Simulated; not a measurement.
# Fe4Na4O8, PBE: a self-consistent calculation at fixed positions

Program: an electronic-structure code (development build), plane waves with its own PAW datasets. The cell is strained, with displaced atoms. It was generated, and needn't be a real material.

## Input

Lengths are in Å, energies in eV and positions fractional. Keys for the starting density, mixing and convergence are left out.

```yaml
crystal:
  lattice:
    - [5.756677, 0.08583, 0.017581]
    - [0.107984, 7.011122, -0.005991]
    - [0.016666, -0.004514, 5.310397]
  atoms:
    - { symbol: Fe, position: [0.06016, 0.141022, 0.026656] }
    - { symbol: Fe, position: [0.946498, 0.876507, 0.496861] }
    - { symbol: Fe, position: [0.421, 0.61274, 0.488009] }
    - { symbol: Fe, position: [0.583659, 0.38185, 0.00259] }
    - { symbol: Na, position: [0.393632, 0.106832, 0.510408] }
    - { symbol: Na, position: [0.593754, 0.873606, 0.985324] }
    - { symbol: Na, position: [0.102981, 0.614883, 0.975418] }
    - { symbol: Na, position: [0.897169, 0.360434, 0.47546] }
    - { symbol: O, position: [0.012501, 0.120973, 0.365151] }
    - { symbol: O, position: [0.95126, 0.905251, 0.821686] }
    - { symbol: O, position: [0.3911, 0.606316, 0.833112] }
    - { symbol: O, position: [0.543039, 0.403036, 0.324233] }
    - { symbol: O, position: [0.373362, 0.142282, 0.865209] }
    - { symbol: O, position: [0.612338, 0.861835, 0.40835] }
    - { symbol: O, position: [0.108746, 0.633182, 0.383897] }
    - { symbol: O, position: [0.861673, 0.393119, 0.901751] }
kpoints:
  mp_grid: { grid: [3, 3, 4], shift: [0.0, 0.5, 0.5] }
magnetization:
  spin_polarized: false
scf:
  occupations: { method: fermi_dirac }
  lower_state_search: "off"
hamiltonian:
  pseudopotentials: { kind: paw }
  xc: pbe
basis:
  ecutwfc: 420
```

## Result

- Free energy: -28402.1891 eV per cell, -1775.1368 eV per atom (its zero depends on the PAW datasets)
- Energy extrapolated to zero smearing: -28401.9219 eV per cell
- Valence electrons: 148
- k-points at the start of the run: 18
- Spin: not polarised

Electrons near each atom are the smooth valence density's integral over a sphere (radii in Å: Fe 1.40, Na 1.40, O 0.95). The spheres may overlap, only waves up to 11 Å⁻¹ are summed, and the values aren't ionic charges.

| Atom | Electrons |
|---|---|
| Fe 1 | 15.82 |
| Fe 2 | 16.38 |
| Fe 3 | 16.31 |
| Fe 4 | 16.73 |
| Na 5 | 8.80 |
| Na 6 | 8.44 |
| Na 7 | 9.08 |
| Na 8 | 8.86 |
| O 9 | 5.69 |
| O 10 | 5.63 |
| O 11 | 5.64 |
| O 12 | 5.72 |
| O 13 | 5.56 |
| O 14 | 5.54 |
| O 15 | 5.59 |
| O 16 | 5.67 |

Long-wave Fourier components of the smooth valence density, as its integral over the cell times exp(-iG·r), in electrons:

| h k l | d, Å | Re | Im |
|---|---|---|---|
| 0 1 0 | 7.009 | -2.71 | -1.46 |
| 1 0 0 | 5.755 | 2.60 | -1.20 |
| 0 0 1 | 5.310 | -1.68 | -1.24 |
| 1 1 0 | 4.515 | 25.3 | -0.63 |
| 1 -1 0 | 4.383 | 18.2 | 2.95 |
| 0 1 -1 | 4.236 | -0.54 | -23.1 |
| 0 1 1 | 4.229 | -8.47 | -19.1 |
| 1 0 1 | 3.915 | 1.86 | 0.58 |
| 1 0 -1 | 3.890 | -3.69 | 4.49 |
| 0 2 0 | 3.504 | 5.46 | -0.25 |
| 1 1 1 | 3.446 | -5.62 | -11.6 |
| 1 1 -1 | 3.434 | 1.25 | -4.41 |
| 1 -1 1 | 3.390 | 1.71 | -8.47 |
| 1 -1 -1 | 3.370 | -6.37 | -4.08 |

This state isn't known to be the ground state.
